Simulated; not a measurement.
# Ni4Ho4, PBE: a self-consistent calculation at fixed positions

Program: an electronic-structure code (development build), plane waves with its own PAW datasets. The cell matches entry 1527413 of the Crystallography Open Database, at 0.967 times its volume per atom.

## Input

Lengths are in Å, energies in eV and positions fractional. Keys for the starting density, mixing and convergence are left out.

```yaml
crystal:
  lattice:
    - [6.93193197, 0.0, 0.0]
    - [0.0, 4.0938942, 0.0]
    - [0.0, 0.0, 5.3695279]
  atoms:
    - { symbol: Ni, position: [0.027, 0.25, 0.615], spin: 2.0 }
    - { symbol: Ni, position: [0.473, 0.75, 0.115], spin: -2.0 }
    - { symbol: Ni, position: [0.527, 0.25, 0.885], spin: 2.0 }
    - { symbol: Ni, position: [0.973, 0.75, 0.385], spin: -2.0 }
    - { symbol: Ho, position: [0.181, 0.25, 0.128], spin: 4.0 }
    - { symbol: Ho, position: [0.319, 0.75, 0.628], spin: -4.0 }
    - { symbol: Ho, position: [0.681, 0.25, 0.372], spin: 4.0 }
    - { symbol: Ho, position: [0.819, 0.75, 0.872], spin: -4.0 }
kpoints:
  mp_grid: { grid: [3, 5, 4], shift: [0.5, 0.0, 0.5] }
magnetization:
  spin_polarized: true
scf:
  occupations: { method: fermi_dirac }
hamiltonian:
  pseudopotentials: { kind: paw }
  xc: pbe
basis:
  ecutwfc: 420
```

## Result

- Free energy: -68638.8503 eV per cell, -8579.8563 eV per atom (its zero depends on the PAW datasets)
- Energy extrapolated to zero smearing: -68638.6291 eV per cell
- Valence electrons: 156
- k-points at the start of the run: 30 (the crystal's symmetry wasn't imposed)
- Spin: collinear
- Total spin moment of the cell: about 0.0 μB

Electrons near each atom are the smooth valence density's integral over a sphere (radii in Å: Ni 1.38, Ho 1.40). The spheres may overlap, only waves up to 11 Å⁻¹ are summed, and the values aren't ionic charges. The spin moments are the program's own, from other spheres that don't overlap.

| Atom | Electrons | Spin moment, μB |
|---|---|---|
| Ni 1 | 17.74 | -0.01 |
| Ni 2 | 17.74 | 0.01 |
| Ni 3 | 17.74 | -0.01 |
| Ni 4 | 17.74 | 0.01 |
| Ho 5 | 18.94 | 3.65 |
| Ho 6 | 18.94 | -3.65 |
| Ho 7 | 18.94 | 3.65 |
| Ho 8 | 18.94 | -3.65 |

Long-wave Fourier components of the smooth valence density, as its integral over the cell times exp(-iG·r), in electrons:

| h k l | d, Å | Re | Im |
|---|---|---|---|
| 1 0 1 | 4.245 | -27.0 | 0.00 |
| 1 0 -1 | 4.245 | -27.0 | 0.00 |
| 2 0 0 | 3.466 | 16.6 | 0.00 |
| 0 1 1 | 3.256 | -3.51 | 0.00 |
| 0 1 -1 | 3.256 | 3.51 | 0.00 |
| 1 1 1 | 2.947 | -26.8 | 0.00 |
| 1 1 -1 | 2.947 | -26.8 | 0.00 |
| 1 -1 1 | 2.947 | 26.8 | 0.00 |
| 1 -1 -1 | 2.947 | 26.8 | 0.00 |
| 2 0 1 | 2.912 | -17.2 | 0.00 |
| 2 0 -1 | 2.912 | 17.2 | 0.00 |
| 0 0 2 | 2.685 | 4.39 | 0.00 |
| 2 1 0 | 2.645 | -54.5 | 0.00 |
| 2 -1 0 | 2.645 | 54.5 | 0.00 |

This state isn't known to be the ground state. An open f shell has many self-consistent states, and a run often ends in a higher one.
